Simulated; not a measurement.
# P4K4Pd2, revPBE: a self-consistent calculation at fixed positions

Program: an electronic-structure code (development build), plane waves with its own PAW datasets. The cell is strained, with displaced atoms. It was generated, and needn't be a real material.

## Input

Lengths are in Å, energies in eV and positions fractional. Keys for the starting density, mixing and convergence are left out.

```yaml
crystal:
  lattice:
    - [6.337608, 0.009582, -0.112441]
    - [3.158327, -6.745707, 0.006655]
    - [0.104391, 0.053384, -5.788658]
  atoms:
    - { symbol: P, position: [0.282734, 0.756784, 0.712186] }
    - { symbol: P, position: [0.666255, 0.270004, 0.230834] }
    - { symbol: P, position: [0.029109, 0.229173, 0.238053] }
    - { symbol: P, position: [0.893158, 0.775023, 0.760367] }
    - { symbol: K, position: [0.410222, 0.163354, 0.737944] }
    - { symbol: K, position: [0.56785, 0.855491, 0.29284] }
    - { symbol: Pd, position: [0.037121, 0.966175, 0.991141] }
    - { symbol: Pd, position: [0.016455, 0.012897, 0.479307] }
    - { symbol: K, position: [0.687725, 0.574591, 0.701759] }
    - { symbol: K, position: [0.255047, 0.413399, 0.225968] }
kpoints:
  mp_grid: { grid: [3, 3, 3], shift: [0.0, 0.5, 0.0] }
magnetization:
  spin_polarized: false
scf:
  occupations: { method: fermi_dirac }
  lower_state_search: "off"
hamiltonian:
  pseudopotentials: { kind: paw }
  xc: revpbe
basis:
  ecutwfc: 420
```

## Result

- Free energy: -23150.4483 eV per cell, -2315.0448 eV per atom (its zero depends on the PAW datasets)
- Energy extrapolated to zero smearing: -23150.4080 eV per cell
- Valence electrons: 92
- k-points at the start of the run: 14
- Spin: not polarised

Electrons near each atom are the smooth valence density's integral over a sphere (radii in Å: P 1.39, K 1.40, Pd 1.40). The spheres may overlap, only waves up to 11 Å⁻¹ are summed, and the values aren't ionic charges.

| Atom | Electrons |
|---|---|
| P 1 | 4.76 |
| P 2 | 4.61 |
| P 3 | 5.11 |
| P 4 | 4.58 |
| K 5 | 7.85 |
| K 6 | 7.86 |
| Pd 7 | 17.45 |
| Pd 8 | 17.49 |
| K 9 | 8.22 |
| K 10 | 8.21 |

Long-wave Fourier components of the smooth valence density, as its integral over the cell times exp(-iG·r), in electrons:

| h k l | d, Å | Re | Im |
|---|---|---|---|
| 0 1 0 | 6.750 | 28.5 | 1.16 |
| 0 0 1 | 5.785 | -3.41 | -1.24 |
| 1 0 0 | 5.740 | 19.4 | -5.47 |
| 1 1 0 | 5.729 | 19.4 | -4.22 |
| 0 1 -1 | 4.433 | 7.98 | 1.74 |
| 0 1 1 | 4.353 | -8.99 | -0.28 |
| 1 0 1 | 4.159 | -0.35 | -6.54 |
| 1 1 1 | 4.121 | 3.40 | 5.89 |
| 1 1 -1 | 4.022 | -0.55 | 5.71 |
| 1 0 -1 | 3.995 | 5.86 | -1.28 |
| 1 -1 0 | 3.673 | 29.8 | -5.56 |
| 1 2 0 | 3.664 | 28.9 | 0.04 |
| 0 2 0 | 3.375 | 17.3 | 4.96 |
| 2 1 0 | 3.167 | 38.1 | -3.63 |

This state isn't known to be the ground state.
